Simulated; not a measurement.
# Al2W2S8, PBEsol: a self-consistent calculation at fixed positions

Program: an electronic-structure code (development build), plane waves with its own PAW datasets. The cell is a known structure type with other elements put in, at an estimated volume. It was generated, and needn't be a real material.

## Input

Lengths are in Å, energies in eV and positions fractional. Keys for the starting density, mixing and convergence are left out.

```yaml
crystal:
  lattice:
    - [5.60711, 3.527243, 0.0]
    - [5.60711, -3.527243, 0.0]
    - [0.224371, 0.0, -5.610659]
  atoms:
    - { symbol: Al, position: [0.259, 0.259, 0.5142] }
    - { symbol: Al, position: [0.741, 0.741, 0.4858] }
    - { symbol: W, position: [0.7716, 0.2284, 0.0] }
    - { symbol: W, position: [0.2284, 0.7716, 0.0] }
    - { symbol: S, position: [0.3953, 0.9055, 0.6988] }
    - { symbol: S, position: [0.0945, 0.6047, 0.3012] }
    - { symbol: S, position: [0.6047, 0.0945, 0.3012] }
    - { symbol: S, position: [0.9055, 0.3953, 0.6988] }
    - { symbol: S, position: [0.1141, 0.1141, 0.2209] }
    - { symbol: S, position: [0.8859, 0.8859, 0.7791] }
    - { symbol: S, position: [0.4023, 0.4023, 0.8025] }
    - { symbol: S, position: [0.5977, 0.5977, 0.1975] }
kpoints:
  mp_grid: { grid: [3, 3, 3], shift: [0.5, 0.5, 0.0] }
magnetization:
  spin_polarized: false
scf:
  occupations: { method: fermi_dirac }
  lower_state_search: "off"
hamiltonian:
  pseudopotentials: { kind: paw }
  xc: pbesol
basis:
  ecutwfc: 420
```

## Result

- Free energy: -28648.7792 eV per cell, -2387.3983 eV per atom (its zero depends on the PAW datasets)
- Energy extrapolated to zero smearing: -28648.7303 eV per cell
- Valence electrons: 82
- k-points at the start of the run: 10
- Spin: not polarised

Electrons near each atom are the smooth valence density's integral over a sphere (radii in Å: Al 1.40, W 1.40, S 1.32). The spheres may overlap, only waves up to 11 Å⁻¹ are summed, and the values aren't ionic charges.

| Atom | Electrons |
|---|---|
| Al 1 | 2.58 |
| Al 2 | 2.58 |
| W 3 | 12.47 |
| W 4 | 12.47 |
| S 5 | 5.49 |
| S 6 | 5.49 |
| S 7 | 5.49 |
| S 8 | 5.49 |
| S 9 | 5.42 |
| S 10 | 5.42 |
| S 11 | 5.40 |
| S 12 | 5.40 |

Long-wave Fourier components of the smooth valence density, as its integral over the cell times exp(-iG·r), in electrons:

| h k l | d, Å | Re | Im |
|---|---|---|---|
| 0 1 0 | 5.970 | 2.65 | 0.00 |
| 1 0 0 | 5.970 | 2.65 | 0.00 |
| 0 0 1 | 5.611 | 17.8 | 0.00 |
| 1 1 0 | 5.603 | 17.5 | 0.00 |
| 0 1 1 | 4.133 | 1.50 | 0.00 |
| 1 0 1 | 4.133 | 1.50 | 0.00 |
| 1 1 1 | 4.046 | 23.0 | 0.00 |
| 0 1 -1 | 4.046 | 1.79 | 0.00 |
| 1 0 -1 | 4.046 | 1.79 | 0.00 |
| 1 1 -1 | 3.888 | 23.1 | 0.00 |
| 1 -1 0 | 3.527 | -14.8 | 0.00 |
| 1 2 0 | 3.301 | 0.36 | 0.00 |
| 2 1 0 | 3.301 | 0.36 | 0.00 |
| 1 -1 1 | 2.986 | -8.85 | 0.00 |

This state isn't known to be the ground state.
